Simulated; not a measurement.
# TbRh2Ge2, a composed functional: a self-consistent calculation at fixed positions

Program: an electronic-structure code (development build), plane waves with its own PAW datasets. The cell is a known structure type with other elements put in, then strained and with its atoms displaced. It was generated, and needn't be a real material.

## Input

Lengths are in Å, energies in eV and positions fractional. Keys for the starting density, mixing and convergence are left out.

```yaml
crystal:
  lattice:
    - [0.054621, 3.978904, 0.038168]
    - [4.246929, 0.054621, 0.061587]
    - [2.073935, 1.969142, -5.253989]
  atoms:
    - { symbol: Tb, position: [0.986571, 0.014554, 0.998618] }
    - { symbol: Rh, position: [0.753026, 0.243906, 0.491462] }
    - { symbol: Rh, position: [0.243593, 0.772284, 0.48701] }
    - { symbol: Ge, position: [0.385747, 0.375897, 0.243272] }
    - { symbol: Ge, position: [0.616339, 0.636198, 0.739223] }
kpoints:
  mp_grid: { grid: [5, 5, 4], shift: [0.0, 0.5, 0.5] }
magnetization:
  spin_polarized: false
scf:
  occupations: { method: fermi_dirac }
  lower_state_search: "off"
hamiltonian:
  pseudopotentials: { kind: paw }
  xc: { exchange: slater, correlation: vwn5 }
basis:
  ecutwfc: 420
```

## Result

- Free energy: -30724.5590 eV per cell, -6144.9118 eV per atom (its zero depends on the PAW datasets)
- Energy extrapolated to zero smearing: -30724.1184 eV per cell
- Valence electrons: 81
- k-points at the start of the run: 50
- Spin: not polarised

Electrons near each atom are the smooth valence density's integral over a sphere (radii in Å: Tb 1.40, Rh 1.40, Ge 1.40). The spheres may overlap, only waves up to 11 Å⁻¹ are summed, and the values aren't ionic charges.

| Atom | Electrons |
|---|---|
| Tb 1 | 16.86 |
| Rh 2 | 16.47 |
| Rh 3 | 16.46 |
| Ge 4 | 13.43 |
| Ge 5 | 13.38 |

Long-wave Fourier components of the smooth valence density, as the integral over the cell of the density times exp(-iG·r), in electrons:

| h k l | d, Å | Re | Im |
|---|---|---|---|
| 0 0 1 | 5.301 | -13.6 | -1.85 |
| 0 1 0 | 3.980 | 1.04 | -0.83 |
| 0 1 1 | 3.902 | -4.05 | -1.45 |
| 1 0 0 | 3.746 | -2.01 | 1.26 |
| 1 0 1 | 3.702 | -1.77 | 0.49 |
| 1 1 1 | 2.941 | 9.53 | -0.36 |
| 1 -1 0 | 2.865 | 9.39 | 1.29 |
| 0 1 -1 | 2.755 | 22.3 | -2.11 |
| 0 1 2 | 2.679 | 24.4 | 0.22 |
| 1 0 -1 | 2.666 | 22.3 | 0.08 |
| 0 0 2 | 2.651 | 11.4 | 0.77 |
| 1 0 2 | 2.619 | 24.9 | 2.62 |
| 1 1 0 | 2.609 | 29.6 | -0.85 |
| 1 1 2 | 2.536 | 27.3 | 1.77 |

This state isn't known to be the ground state. Spin polarisation was switched off, and a magnetic state may lie much lower.
